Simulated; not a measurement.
# Fe4B4O12, PBE +U: a self-consistent calculation at fixed positions

Program: an electronic-structure code (development build), plane waves with its own PAW datasets. The cell is a known structure type with other elements put in, at an estimated volume. It was generated, and needn't be a real material.

## Input

Lengths are in Å, energies in eV and positions fractional. Keys for the starting density, mixing and convergence are left out.

```yaml
crystal:
  lattice:
    - [2.30476784, 3.99197259, 0.0]
    - [-4.60953568, 7.98394518, 0.0]
    - [0.0, -2.66131473, 4.9969578]
  atoms:
    - { symbol: Fe, position: [0.0, 0.0, 0.0], spin: 4.0 }
    - { symbol: Fe, position: [0.0, 0.5, 0.0], spin: 4.0 }
    - { symbol: Fe, position: [0.5, 0.25, 0.5], spin: -4.0 }
    - { symbol: Fe, position: [0.5, 0.75, 0.5], spin: -4.0 }
    - { symbol: B, position: [0.25, 0.125, 0.75] }
    - { symbol: B, position: [0.25, 0.625, 0.75] }
    - { symbol: B, position: [0.75, 0.375, 0.25] }
    - { symbol: B, position: [0.75, 0.875, 0.25] }
    - { symbol: O, position: [0.523, 0.4885, 0.75] }
    - { symbol: O, position: [0.523, 0.9885, 0.75] }
    - { symbol: O, position: [0.25, 0.2615, 0.75] }
    - { symbol: O, position: [0.25, 0.7615, 0.75] }
    - { symbol: O, position: [0.977, 0.125, 0.75] }
    - { symbol: O, position: [0.977, 0.625, 0.75] }
    - { symbol: O, position: [0.477, 0.0115, 0.25] }
    - { symbol: O, position: [0.477, 0.5115, 0.25] }
    - { symbol: O, position: [0.75, 0.2385, 0.25] }
    - { symbol: O, position: [0.75, 0.7385, 0.25] }
    - { symbol: O, position: [0.023, 0.375, 0.25] }
    - { symbol: O, position: [0.023, 0.875, 0.25] }
kpoints:
  mp_grid: { grid: [5, 3, 4], shift: [0.5, 0.0, 0.0] }
magnetization:
  spin_polarized: true
scf:
  occupations: { method: fermi_dirac }
hamiltonian:
  pseudopotentials: { kind: paw }
  xc: pbe
  hubbard:
    projectors: atomic
    sites: [{ species: Fe, l: d, u: 3.78, j: 0.8 }]
basis:
  ecutwfc: 420
```

## Result

- Free energy: -25350.0723 eV per cell, -1267.5036 eV per atom (its zero depends on the PAW datasets)
- Energy extrapolated to zero smearing: -25350.0717 eV per cell
- Valence electrons: 148
- k-points at the start of the run: 31
- Spin: collinear
- Total spin moment of the cell: about 0.0 μB

Electrons near each atom are the smooth valence density's integral over a sphere (radii in Å: Fe 1.40, B 1.15, O 0.95). The spheres may overlap, only waves up to 11 Å⁻¹ are summed, and the values aren't ionic charges. The spin moments are the program's own, from other spheres that don't overlap.

| Atom | Electrons | Spin moment, μB |
|---|---|---|
| Fe 1 | 15.21 | 3.92 |
| Fe 2 | 15.21 | 3.92 |
| Fe 3 | 15.21 | -3.92 |
| Fe 4 | 15.21 | -3.92 |
| B 5 | 7.09 | 0.00 |
| B 6 | 7.09 | 0.00 |
| B 7 | 7.09 | 0.00 |
| B 8 | 7.09 | 0.00 |
| O 9 | 5.99 | 0.00 |
| O 10 | 5.99 | 0.00 |
| O 11 | 5.99 | 0.00 |
| O 12 | 5.99 | 0.00 |
| O 13 | 5.99 | 0.00 |
| O 14 | 5.99 | 0.00 |
| O 15 | 5.99 | 0.00 |
| O 16 | 5.99 | 0.00 |
| O 17 | 5.99 | 0.00 |
| O 18 | 5.99 | 0.00 |
| O 19 | 5.99 | 0.00 |
| O 20 | 5.99 | 0.00 |

Long-wave Fourier components of the smooth valence density, as its integral over the cell times exp(-iG·r), in electrons:

| h k l | d, Å | Re | Im |
|---|---|---|---|
| 0 2 -1 | 3.523 | 28.1 | 0.00 |
| 1 0 -1 | 3.523 | 28.1 | 0.00 |
| 1 2 0 | 3.523 | 28.1 | 0.00 |
| 0 2 1 | 2.732 | 58.4 | 0.00 |
| 1 0 1 | 2.732 | 58.4 | 0.00 |
| 1 2 -2 | 2.732 | 58.4 | 0.00 |
| 0 0 2 | 2.498 | -11.3 | 0.00 |
| 1 -2 0 | 2.305 | 22.5 | 0.00 |
| 1 4 -1 | 2.305 | 22.5 | 0.00 |
| 2 2 -1 | 2.305 | 22.5 | 0.00 |
| 1 -2 1 | 2.093 | -29.6 | 0.00 |
| 1 -2 -1 | 2.093 | 29.6 | 0.00 |
| 1 4 0 | 2.093 | -29.6 | 0.00 |
| 2 2 0 | 2.093 | 29.6 | 0.00 |

This state isn't known to be the ground state.
